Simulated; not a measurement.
# V3Si2O9, LDA: a self-consistent calculation at fixed positions

Program: an electronic-structure code (development build), plane waves with its own PAW datasets. The cell is a known structure type with other elements put in, at an estimated volume. It was generated, and needn't be a real material.

## Input

Lengths are in Å, energies in eV and positions fractional. Keys for the starting density, mixing and convergence are left out.

```yaml
crystal:
  lattice:
    - [2.6436478, 4.5789285, 0.0]
    - [-2.6436478, 4.5789285, 0.0]
    - [0.0, 0.0, 7.2612322]
  atoms:
    - { symbol: V, position: [0.3327, 0.6673, 0.456] }
    - { symbol: V, position: [0.0, 0.3327, 0.456] }
    - { symbol: V, position: [0.6673, 0.0, 0.456] }
    - { symbol: Si, position: [0.33333, 0.33334, 0.077] }
    - { symbol: Si, position: [0.66667, 0.66666, 0.077] }
    - { symbol: O, position: [0.33333, 0.33334, 0.2918] }
    - { symbol: O, position: [0.66667, 0.66666, 0.2918] }
    - { symbol: O, position: [0.501, 0.499, 0.993] }
    - { symbol: O, position: [0.0, 0.501, 0.993] }
    - { symbol: O, position: [0.499, 0.0, 0.993] }
    - { symbol: O, position: [0.662, 0.338, 0.592] }
    - { symbol: O, position: [0.0, 0.662, 0.592] }
    - { symbol: O, position: [0.338, 0.0, 0.592] }
    - { symbol: O, position: [0.0, 0.0, 0.303] }
kpoints:
  mp_grid: { grid: [4, 4, 3], shift: [0.0, 0.0, 0.0] }
magnetization:
  spin_polarized: false
scf:
  occupations: { method: fermi_dirac }
  lower_state_search: "off"
hamiltonian:
  pseudopotentials: { kind: paw }
  xc: lda
basis:
  ecutwfc: 420
```

## Result

- Free energy: -14805.3817 eV per cell, -1057.5273 eV per atom (its zero depends on the PAW datasets)
- Energy extrapolated to zero smearing: -14805.1817 eV per cell
- Valence electrons: 101
- k-points at the start of the run: 9
- Spin: not polarised

Electrons near each atom are the smooth valence density's integral over a sphere (radii in Å: V 1.40, Si 1.40, O 0.95). The spheres may overlap, only waves up to 11 Å⁻¹ are summed, and the values aren't ionic charges.

| Atom | Electrons |
|---|---|
| V 1 | 12.54 |
| V 2 | 12.54 |
| V 3 | 12.54 |
| Si 4 | 7.30 |
| Si 5 | 7.30 |
| O 6 | 5.89 |
| O 7 | 5.89 |
| O 8 | 5.90 |
| O 9 | 5.90 |
| O 10 | 5.90 |
| O 11 | 5.58 |
| O 12 | 5.58 |
| O 13 | 5.58 |
| O 14 | 5.57 |

Long-wave Fourier components of the smooth valence density, as its integral over the cell times exp(-iG·r), in electrons:

| h k l | d, Å | Re | Im |
|---|---|---|---|
| 0 0 1 | 7.261 | -30.4 | -18.5 |
| 0 1 0 | 4.579 | -7.49 | 0.00 |
| 1 0 0 | 4.579 | -7.49 | 0.00 |
| 1 1 0 | 4.579 | -7.49 | 0.00 |
| 0 1 1 | 3.873 | -6.66 | 0.47 |
| 0 1 -1 | 3.873 | -6.66 | -0.47 |
| 1 0 1 | 3.873 | -6.66 | 0.47 |
| 1 0 -1 | 3.873 | -6.66 | -0.47 |
| 1 1 1 | 3.873 | -6.66 | 0.47 |
| 1 1 -1 | 3.873 | -6.66 | -0.47 |
| 0 0 2 | 3.631 | 33.5 | 8.03 |
| 0 1 2 | 2.845 | -4.39 | 1.07 |
| 0 1 -2 | 2.845 | -4.39 | -1.07 |
| 1 0 2 | 2.845 | -4.39 | 1.07 |

This state isn't known to be the ground state.
